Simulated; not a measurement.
# LiVO2, LC-ωPBE: a self-consistent calculation at fixed positions

Program: an electronic-structure code (development build), plane waves with its own PAW datasets. The cell is a known structure type with other elements put in, at an estimated volume. It was generated, and needn't be a real material.

## Input

Lengths are in Å, energies in eV and positions fractional. Keys for the starting density, mixing and convergence are left out.

```yaml
crystal:
  lattice:
    - [1.3896772, 2.40698953, 0.0]
    - [-1.3896772, 2.40698953, 0.0]
    - [0.0, -1.60465636, 4.7032246]
  atoms:
    - { symbol: Li, position: [0.0, 0.0, 0.0], spin: 0.0 }
    - { symbol: V, position: [0.5, 0.5, 0.5], spin: 2.0 }
    - { symbol: O, position: [0.2375, 0.2375, 0.7125], spin: 0.0 }
    - { symbol: O, position: [0.7625, 0.7625, 0.2875], spin: 0.0 }
kpoints:
  mp_grid: { grid: [7, 7, 4], shift: [0, 0, 0] }
magnetization:
  spin_polarized: true
scf:
  occupations: { method: fermi_dirac, width: 0.0139 }
hamiltonian:
  pseudopotentials: { kind: paw }
  xc: lc_wpbe
basis:
  ecutwfc: 420
```

## Result

- Free energy: -4257.9135 eV per cell, -1064.4784 eV per atom (its zero depends on the PAW datasets)
- Energy extrapolated to zero smearing: -4257.9135 eV per cell
- Valence electrons: 28
- k-points at the start of the run: 60
- Spin: collinear
- Total spin moment of the cell: about 2.0 μB

Electrons near each atom are the smooth valence density's integral over a sphere (radii in Å: Li 1.40, V 1.40, O 0.95). The spheres may overlap, only waves up to 11 Å⁻¹ are summed, and the values aren't ionic charges. The spin moments are the program's own, from other spheres that don't overlap.

| Atom | Electrons | Spin moment, μB |
|---|---|---|
| Li 1 | 3.55 | 0.00 |
| V 2 | 14.12 | 1.44 |
| O 3 | 5.95 | 0.05 |
| O 4 | 5.95 | 0.05 |

Long-wave Fourier components of the smooth valence density, as its integral over the cell times exp(-iG·r), in electrons:

| h k l | d, Å | Re | Im |
|---|---|---|---|
| 0 0 1 | 4.703 | -10.7 | 0.00 |
| 0 1 0 | 2.373 | -4.56 | 0.00 |
| 1 0 0 | 2.373 | -4.56 | 0.00 |
| 1 1 -1 | 2.373 | -4.56 | 0.00 |
| 0 0 2 | 2.352 | 1.86 | 0.00 |
| 1 0 -1 | 2.278 | 1.04 | 0.00 |
| 0 1 -1 | 2.278 | 1.04 | 0.00 |
| 1 1 0 | 2.278 | 1.04 | 0.00 |
| 0 1 1 | 1.988 | 13.0 | 0.00 |
| 1 0 1 | 1.988 | 13.0 | 0.00 |
| 1 1 -2 | 1.988 | 13.0 | 0.00 |
| 1 0 -2 | 1.831 | -1.72 | 0.00 |
| 1 1 1 | 1.831 | -1.72 | 0.00 |
| 0 1 -2 | 1.831 | -1.72 | 0.00 |

This state isn't known to be the ground state. A hybrid can settle in a wrong state on a partly filled d or f shell, so these values are doubtful.
